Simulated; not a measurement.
# Cs2Ag6Se4, PBE: a self-consistent calculation at fixed positions

Program: an electronic-structure code (development build), plane waves with its own PAW datasets. The cell is strained, with displaced atoms. It was generated, and needn't be a real material.

## Input

Lengths are in Å, energies in eV and positions fractional. Keys for the starting density, mixing and convergence are left out.

```yaml
crystal:
  lattice:
    - [-0.018803, 4.493858, -0.035407]
    - [8.344284, -2.282371, 0.017756]
    - [3.482258, 0.052147, -8.551738]
  atoms:
    - { symbol: Cs, position: [0.134706, 0.272091, 0.953731] }
    - { symbol: Cs, position: [0.870453, 0.733082, 0.040489] }
    - { symbol: Ag, position: [0.589721, 0.183743, 0.360882] }
    - { symbol: Ag, position: [0.413229, 0.816195, 0.64488] }
    - { symbol: Se, position: [0.527296, 0.042465, 0.768498] }
    - { symbol: Se, position: [0.489431, 0.957284, 0.227412] }
    - { symbol: Ag, position: [0.057833, 0.116024, 0.603008] }
    - { symbol: Ag, position: [0.953348, 0.89396, 0.395902] }
    - { symbol: Se, position: [0.187901, 0.392391, 0.315717] }
    - { symbol: Se, position: [0.81476, 0.615834, 0.681674] }
    - { symbol: Ag, position: [0.691791, 0.371789, 0.565937] }
    - { symbol: Ag, position: [0.321833, 0.62107, 0.445767] }
kpoints:
  mp_grid: { grid: [4, 3, 2], shift: [0.0, 0.0, 0.5] }
magnetization:
  spin_polarized: false
scf:
  occupations: { method: fermi_dirac }
  lower_state_search: "off"
hamiltonian:
  pseudopotentials: { kind: paw }
  xc: pbe
basis:
  ecutwfc: 420
```

## Result

- Free energy: -78766.3316 eV per cell, -6563.8610 eV per atom (its zero depends on the PAW datasets)
- Energy extrapolated to zero smearing: -78766.3264 eV per cell
- Valence electrons: 196
- k-points at the start of the run: 12
- Spin: not polarised

Electrons near each atom are the smooth valence density's integral over a sphere (radii in Å: Cs 1.40, Ag 1.40, Se 1.40). The spheres may overlap, only waves up to 11 Å⁻¹ are summed, and the values aren't ionic charges.

| Atom | Electrons |
|---|---|
| Cs 1 | 6.70 |
| Cs 2 | 6.70 |
| Ag 3 | 18.00 |
| Ag 4 | 18.04 |
| Se 5 | 15.06 |
| Se 6 | 15.01 |
| Ag 7 | 18.03 |
| Ag 8 | 18.01 |
| Se 9 | 14.95 |
| Se 10 | 14.96 |
| Ag 11 | 18.02 |
| Ag 12 | 18.00 |

Long-wave Fourier components of the smooth valence density, as the integral over the cell of the density times exp(-iG·r), in electrons:

| h k l | d, Å | Re | Im |
|---|---|---|---|
| 0 0 1 | 8.551 | -78.3 | 1.73 |
| 0 1 0 | 7.719 | 20.7 | -0.77 |
| 0 1 1 | 7.249 | -3.94 | 0.66 |
| 0 1 -1 | 4.886 | 12.0 | 1.51 |
| 0 1 2 | 4.535 | -11.2 | 0.23 |
| 1 -1 0 | 4.330 | -19.4 | 2.39 |
| 1 0 0 | 4.298 | -18.3 | 0.92 |
| 0 0 2 | 4.276 | -10.4 | -1.97 |
| 0 2 1 | 4.154 | 25.5 | -1.41 |
| 1 0 1 | 4.040 | -11.4 | -0.03 |
| 1 -1 -1 | 4.013 | -11.7 | 0.44 |
| 0 2 0 | 3.860 | 2.60 | -0.22 |
| 1 -1 1 | 3.729 | 16.7 | -1.53 |
| 1 0 -1 | 3.668 | 16.9 | 0.57 |

This state isn't known to be the ground state.
